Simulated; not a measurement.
# Cd4Cu4O12, PBE +U: a self-consistent calculation at fixed positions

Program: an electronic-structure code (development build), plane waves with its own PAW datasets. The cell is a known structure type with other elements put in, at an estimated volume. It was generated, and needn't be a real material.

## Input

Lengths are in Å, energies in eV and positions fractional. Keys for the starting density, mixing and convergence are left out.

```yaml
crystal:
  lattice:
    - [2.36907219, 1.19670092, -8.70518543]
    - [2.36907219, -4.68996771, 0.0]
    - [3.45774615, 1.7466334, 4.35259271]
  atoms:
    - { symbol: Cd, position: [0.342, 0.0, 0.026] }
    - { symbol: Cd, position: [0.842, 0.5, 0.026] }
    - { symbol: Cd, position: [0.158, 0.5, 0.974] }
    - { symbol: Cd, position: [0.658, 0.0, 0.974] }
    - { symbol: Cu, position: [0.156, 0.0, 0.468], spin: 1.0 }
    - { symbol: Cu, position: [0.656, 0.5, 0.468], spin: -1.0 }
    - { symbol: Cu, position: [0.344, 0.5, 0.532], spin: 1.0 }
    - { symbol: Cu, position: [0.844, 0.0, 0.532], spin: -1.0 }
    - { symbol: O, position: [0.255, 0.285, 0.77] }
    - { symbol: O, position: [0.755, 0.785, 0.77] }
    - { symbol: O, position: [0.4, 0.86, 0.77] }
    - { symbol: O, position: [0.9, 0.36, 0.77] }
    - { symbol: O, position: [0.115, 0.855, 0.77] }
    - { symbol: O, position: [0.615, 0.355, 0.77] }
    - { symbol: O, position: [0.245, 0.215, 0.23] }
    - { symbol: O, position: [0.745, 0.715, 0.23] }
    - { symbol: O, position: [0.1, 0.64, 0.23] }
    - { symbol: O, position: [0.6, 0.14, 0.23] }
    - { symbol: O, position: [0.385, 0.645, 0.23] }
    - { symbol: O, position: [0.885, 0.145, 0.23] }
kpoints:
  mp_grid: { grid: [3, 4, 4], shift: [0.5, 0.5, 0.0] }
magnetization:
  spin_polarized: true
scf:
  occupations: { method: fermi_dirac, width: 0.0579 }
hamiltonian:
  pseudopotentials: { kind: paw }
  xc: pbe
  hubbard:
    projectors: all-electron-ortho-atomic
    sites: [{ species: Cu, l: d, u_eff: 1.48 }]
basis:
  ecutwfc: 420
```

## Result

- Free energy: -66295.8738 eV per cell, -3314.7937 eV per atom (its zero depends on the PAW datasets)
- Energy extrapolated to zero smearing: -66295.7850 eV per cell
- Valence electrons: 228
- k-points at the start of the run: 24
- Spin: collinear

Electrons near each atom are the smooth valence density's integral over a sphere (radii in Å: Cd 1.40, Cu 1.40, O 0.95). The spheres may overlap, only waves up to 11 Å⁻¹ are summed, and the values aren't ionic charges. The spin moments are the program's own, from other spheres that don't overlap.

| Atom | Electrons | Spin moment, μB |
|---|---|---|
| Cd 1 | 19.61 | 0.00 |
| Cd 2 | 19.61 | 0.00 |
| Cd 3 | 19.61 | 0.00 |
| Cd 4 | 19.61 | 0.00 |
| Cu 5 | 18.33 | 0.37 |
| Cu 6 | 18.33 | -0.37 |
| Cu 7 | 18.33 | 0.37 |
| Cu 8 | 18.33 | -0.37 |
| O 9 | 5.58 | 0.10 |
| O 10 | 5.58 | -0.10 |
| O 11 | 5.58 | 0.10 |
| O 12 | 5.58 | -0.10 |
| O 13 | 5.58 | 0.02 |
| O 14 | 5.58 | -0.02 |
| O 15 | 5.58 | 0.10 |
| O 16 | 5.58 | -0.10 |
| O 17 | 5.58 | 0.10 |
| O 18 | 5.58 | -0.10 |
| O 19 | 5.58 | 0.02 |
| O 20 | 5.58 | -0.02 |

Long-wave Fourier components of the smooth valence density, as its integral over the cell times exp(-iG·r), in electrons:

| h k l | d, Å | Re | Im |
|---|---|---|---|
| 0 0 1 | 4.975 | 8.53 | 0.00 |
| 1 1 0 | 4.353 | 0.25 | 0.00 |
| 1 -1 0 | 4.353 | 0.25 | 0.00 |
| 2 0 -1 | 4.353 | 0.24 | 0.00 |
| 1 1 -1 | 3.885 | -60.1 | 0.00 |
| 1 -1 -1 | 3.885 | -60.1 | 0.00 |
| 2 0 0 | 3.885 | -60.1 | 0.00 |
| 1 1 1 | 2.885 | -65.9 | 0.00 |
| 1 -1 1 | 2.885 | -65.9 | 0.00 |
| 2 0 -2 | 2.885 | -65.9 | 0.00 |
| 0 2 0 | 2.627 | 81.3 | 0.00 |
| 3 1 -1 | 2.627 | 81.3 | 0.00 |
| 3 -1 -1 | 2.627 | 81.3 | 0.00 |
| 1 1 -2 | 2.496 | -2.98 | 0.00 |

This state isn't known to be the ground state.
